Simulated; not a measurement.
# Se8Cu4Ce4, r2SCAN: a self-consistent calculation at fixed positions

Program: an electronic-structure code (development build), plane waves with its own PAW datasets. The cell is a slab in vacuum. It was generated, and needn't be a real material.

## Input

Lengths are in Å, energies in eV and positions fractional. Keys for the starting density, mixing and convergence are left out.

```yaml
crystal:
  lattice:
    - [7.200737, 0.0, 0.0]
    - [-0.073502, -7.376167, 0.0]
    - [0.0, 0.0, 22.97914231]
  atoms:
    - { symbol: Se, position: [0.859023, 0.226079, 0.62856299] }
    - { symbol: Se, position: [0.421187, 0.747448, 0.59306188] }
    - { symbol: Se, position: [0.918457, 0.685212, 0.57251257] }
    - { symbol: Se, position: [0.386074, 0.188633, 0.63009934] }
    - { symbol: Se, position: [0.237889, 0.34666, 0.48236208] }
    - { symbol: Se, position: [0.201009, 0.90376, 0.42575636] }
    - { symbol: Se, position: [0.686109, 0.607792, 0.4279594] }
    - { symbol: Se, position: [0.726, 0.082952, 0.47789329] }
    - { symbol: Cu, position: [0.027057, 0.635613, 0.49078726] }
    - { symbol: Cu, position: [0.426223, 0.146621, 0.43117814] }
    - { symbol: Cu, position: [0.908855, 0.3153, 0.44005053] }
    - { symbol: Cu, position: [0.508862, 0.819789, 0.47845436] }
    - { symbol: Ce, position: [0.139443, 0.024933, 0.54133503] }
    - { symbol: Ce, position: [0.249438, 0.531257, 0.36990066] }
    - { symbol: Ce, position: [0.820254, 0.995411, 0.37417307] }
    - { symbol: Ce, position: [0.601265, 0.36935, 0.55677445] }
kpoints:
  mp_grid: { grid: [3, 3, 1], shift: [0.5, 0.0, 0.0] }
magnetization:
  spin_polarized: false
scf:
  occupations: { method: cold, width: 0.0869 }
  lower_state_search: standard
hamiltonian:
  pseudopotentials: { kind: paw }
  xc: r2scan
efield:
  axis: 3
  dipole_correction: true
  amplitude: -0.089
basis:
  ecutwfc: 500
```

## Result

- Free energy: -96716.3132 eV per cell, -6044.7696 eV per atom (its zero depends on the PAW datasets)
- Energy extrapolated to zero smearing: -96716.2977 eV per cell
- Valence electrons: 252
- k-points at the start of the run: 5
- Spin: not polarised

Electrons near each atom are the smooth valence density's integral over a sphere (radii in Å: Se 1.40, Cu 1.40, Ce 1.40). The spheres may overlap, only waves up to 11 Å⁻¹ are summed, and the values aren't ionic charges.

| Atom | Electrons |
|---|---|
| Se 1 | 14.89 |
| Se 2 | 14.80 |
| Se 3 | 15.17 |
| Se 4 | 14.96 |
| Se 5 | 15.25 |
| Se 6 | 15.19 |
| Se 7 | 15.02 |
| Se 8 | 15.37 |
| Cu 9 | 18.73 |
| Cu 10 | 18.62 |
| Cu 11 | 18.53 |
| Cu 12 | 18.47 |
| Ce 13 | 9.23 |
| Ce 14 | 9.24 |
| Ce 15 | 9.35 |
| Ce 16 | 9.32 |

Long-wave Fourier components of the smooth valence density, as the integral over the cell of the density times exp(-iG·r), in electrons:

| h k l | d, Å | Re | Im |
|---|---|---|---|
| 0 0 1 | 22.979 | -220 | -7.26 |
| 0 0 2 | 11.490 | 142 | 18.1 |
| 0 0 3 | 7.660 | -55.0 | -33.6 |
| 0 1 0 | 7.376 | 9.48 | -9.52 |
| 1 0 0 | 7.200 | -2.96 | -1.52 |
| 0 1 1 | 7.023 | 0.14 | 3.45 |
| 0 1 -1 | 7.023 | -14.1 | 4.25 |
| 1 0 1 | 6.871 | 0.54 | -2.53 |
| 1 0 -1 | 6.871 | 2.95 | 4.66 |
| 0 1 2 | 6.207 | -2.90 | 11.9 |
| 0 1 -2 | 6.207 | 5.14 | 5.43 |
| 1 0 2 | 6.101 | 2.78 | 3.22 |
| 1 0 -2 | 6.101 | 0.31 | -3.62 |
| 0 0 4 | 5.745 | -6.40 | 50.6 |

This state isn't known to be the ground state. Spin polarisation was switched off, and a magnetic state may lie much lower.
